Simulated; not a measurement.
# B3LiCa4N6, LDA: a self-consistent calculation at fixed positions

Program: an electronic-structure code (development build), plane waves with its own PAW datasets. The cell is strained, with displaced atoms. It was generated, and needn't be a real material.

## Input

Lengths are in Å, energies in eV and positions fractional. Keys for the starting density, mixing and convergence are left out.

```yaml
crystal:
  lattice:
    - [-3.597745, 3.597293, 3.605527]
    - [3.604729, -3.590229, 3.605445]
    - [3.607425, 3.599908, -3.598462]
  atoms:
    - { symbol: B, position: [0.997036, 0.496805, 0.502438] }
    - { symbol: B, position: [0.513647, 0.995681, 0.506462] }
    - { symbol: B, position: [0.485331, 0.501285, 0.988477] }
    - { symbol: Li, position: [0.002412, 0.001344, 0.994993] }
    - { symbol: Ca, position: [0.503256, 0.49571, 0.515258] }
    - { symbol: Ca, position: [0.507727, 0.008075, 0.004226] }
    - { symbol: Ca, position: [0.993108, 0.986105, 0.503635] }
    - { symbol: Ca, position: [0.9989, 0.512256, 0.011908] }
    - { symbol: "N", position: [0.006553, 0.300007, 0.311649] }
    - { symbol: "N", position: [0.310159, 0.992711, 0.32131] }
    - { symbol: "N", position: [0.008057, 0.69132, 0.672102] }
    - { symbol: "N", position: [0.677355, 0.995928, 0.689673] }
    - { symbol: "N", position: [0.34309, 0.326216, 0.009859] }
    - { symbol: "N", position: [0.686253, 0.678991, 0.995457] }
kpoints:
  mp_grid: { grid: [4, 4, 4], shift: [0.5, 0.0, 0.5] }
magnetization:
  spin_polarized: false
scf:
  occupations: { method: fermi_dirac }
  lower_state_search: "off"
hamiltonian:
  pseudopotentials: { kind: paw }
  xc: lda
basis:
  ecutwfc: 420
```

## Result

- Free energy: -10000.6551 eV per cell, -714.3325 eV per atom (its zero depends on the PAW datasets)
- Energy extrapolated to zero smearing: -10000.6551 eV per cell
- Valence electrons: 82
- k-points at the start of the run: 32
- Spin: not polarised

Electrons near each atom are the smooth valence density's integral over a sphere (radii in Å: B 1.15, Li 1.40, Ca 1.40, N 1.02). The spheres may overlap, only waves up to 11 Å⁻¹ are summed, and the values aren't ionic charges.

| Atom | Electrons |
|---|---|
| B 1 | 4.35 |
| B 2 | 4.61 |
| B 3 | 4.82 |
| Li 4 | 2.99 |
| Ca 5 | 8.49 |
| Ca 6 | 8.49 |
| Ca 7 | 8.50 |
| Ca 8 | 8.48 |
| N 9 | 4.94 |
| N 10 | 4.99 |
| N 11 | 5.14 |
| N 12 | 5.18 |
| N 13 | 5.18 |
| N 14 | 5.07 |

Long-wave Fourier components of the smooth valence density, as its integral over the cell times exp(-iG·r), in electrons:

| h k l | d, Å | Re | Im |
|---|---|---|---|
| 0 1 0 | 5.104 | 2.32 | 0.99 |
| 0 0 1 | 5.101 | 1.93 | 0.23 |
| 1 0 0 | 5.099 | 1.42 | 0.74 |
| 1 0 -1 | 5.094 | 1.55 | 1.96 |
| 0 1 -1 | 5.089 | 1.94 | -0.54 |
| 1 -1 0 | 5.088 | 2.61 | -1.41 |
| 1 -1 -1 | 3.606 | -8.40 | -0.99 |
| 1 1 -1 | 3.606 | -7.79 | -0.47 |
| 1 -1 1 | 3.599 | -8.25 | 0.77 |
| 0 1 1 | 2.949 | -10.5 | -0.64 |
| 1 1 0 | 2.948 | -8.48 | 2.14 |
| 1 0 1 | 2.946 | -10.7 | -0.69 |
| 1 0 -2 | 2.943 | -9.28 | 0.84 |
| 2 0 -1 | 2.942 | -9.29 | 0.09 |

This state isn't known to be the ground state.
